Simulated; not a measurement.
# S6Ga4, a composed functional: a self-consistent calculation at fixed positions

Program: an electronic-structure code (development build), plane waves with its own PAW datasets. The cell is a known structure type with other elements put in, at an estimated volume. It was generated, and needn't be a real material.

## Input

Lengths are in Å, energies in eV and positions fractional. Keys for the starting density, mixing and convergence are left out.

```yaml
crystal:
  lattice:
    - [0.0, 6.494629, 0.0]
    - [5.635756, -3.247315, 0.0]
    - [3.648785, 0.0, -6.048671]
  atoms:
    - { symbol: S, position: [0.75, 0.3334, 0.0] }
    - { symbol: S, position: [0.5834, 0.3334, 0.5] }
    - { symbol: S, position: [0.0833, 0.0, 0.0] }
    - { symbol: S, position: [0.9167, 0.0, 0.5] }
    - { symbol: S, position: [0.4166, 0.6666, 0.0] }
    - { symbol: S, position: [0.25, 0.6666, 0.5] }
    - { symbol: Ga, position: [0.4583, 0.0832, 0.875] }
    - { symbol: Ga, position: [0.6249, 0.0832, 0.375] }
    - { symbol: Ga, position: [0.125, 0.4166, 0.875] }
    - { symbol: Ga, position: [0.2916, 0.4166, 0.375] }
kpoints:
  mp_grid: { grid: [2, 2, 2], shift: [0, 0, 0] }
magnetization:
  spin_polarized: false
scf:
  occupations: { method: gaussian, width: 0.2511 }
hamiltonian:
  pseudopotentials: { kind: paw }
  xc: { exchange: pbe, correlation: pbe, exx: { coeff: 0.284 } }
basis:
  ecutwfc: 420
```

## Result

The hybrid ran on the mesh above. Its free energy and density were then corrected to a 4×4×3 mesh, by adding the change that a PBE run showed between the two meshes.

- Free energy: -20558.7272 eV per cell, -2055.8727 eV per atom (its zero depends on the PAW datasets)
- Valence electrons: 88
- k-points at the start of the run: 6
- Spin: not polarised

Electrons near each atom are the smooth valence density's integral over a sphere (radii in Å: S 1.32, Ga 1.40). The spheres may overlap, only waves up to 11 Å⁻¹ are summed, and the values aren't ionic charges.

| Atom | Electrons |
|---|---|
| S 1 | 5.46 |
| S 2 | 5.46 |
| S 3 | 5.32 |
| S 4 | 5.32 |
| S 5 | 5.46 |
| S 6 | 5.46 |
| Ga 7 | 12.33 |
| Ga 8 | 12.33 |
| Ga 9 | 12.32 |
| Ga 10 | 12.32 |

Long-wave Fourier components of the smooth valence density, as its integral over the cell times exp(-iG·r), in electrons:

| h k l | d, Å | Re | Im |
|---|---|---|---|
| 1 -1 0 | 5.388 | -13.4 | 13.7 |
| 1 0 0 | 5.388 | -13.4 | -13.7 |
| 0 1 0 | 4.826 | 0.32 | -21.7 |
| 1 0 1 | 4.763 | 10.8 | -0.19 |
| 1 -1 -1 | 4.763 | -10.8 | -0.19 |
| 1 -1 1 | 3.547 | 0.03 | -9.70 |
| 1 0 -1 | 3.547 | -0.03 | -9.70 |
| 0 1 2 | 3.503 | 19.3 | 0.00 |
| 1 -2 -1 | 3.252 | 0.01 | -27.9 |
| 1 1 1 | 3.252 | -0.01 | -27.9 |
| 2 -1 0 | 3.247 | 27.9 | 0.00 |
| 1 0 2 | 3.038 | 10.9 | -11.0 |
| 1 -1 -2 | 3.038 | 10.9 | 11.0 |
| 0 0 2 | 3.024 | 16.1 | 36.4 |

This state isn't known to be the ground state.
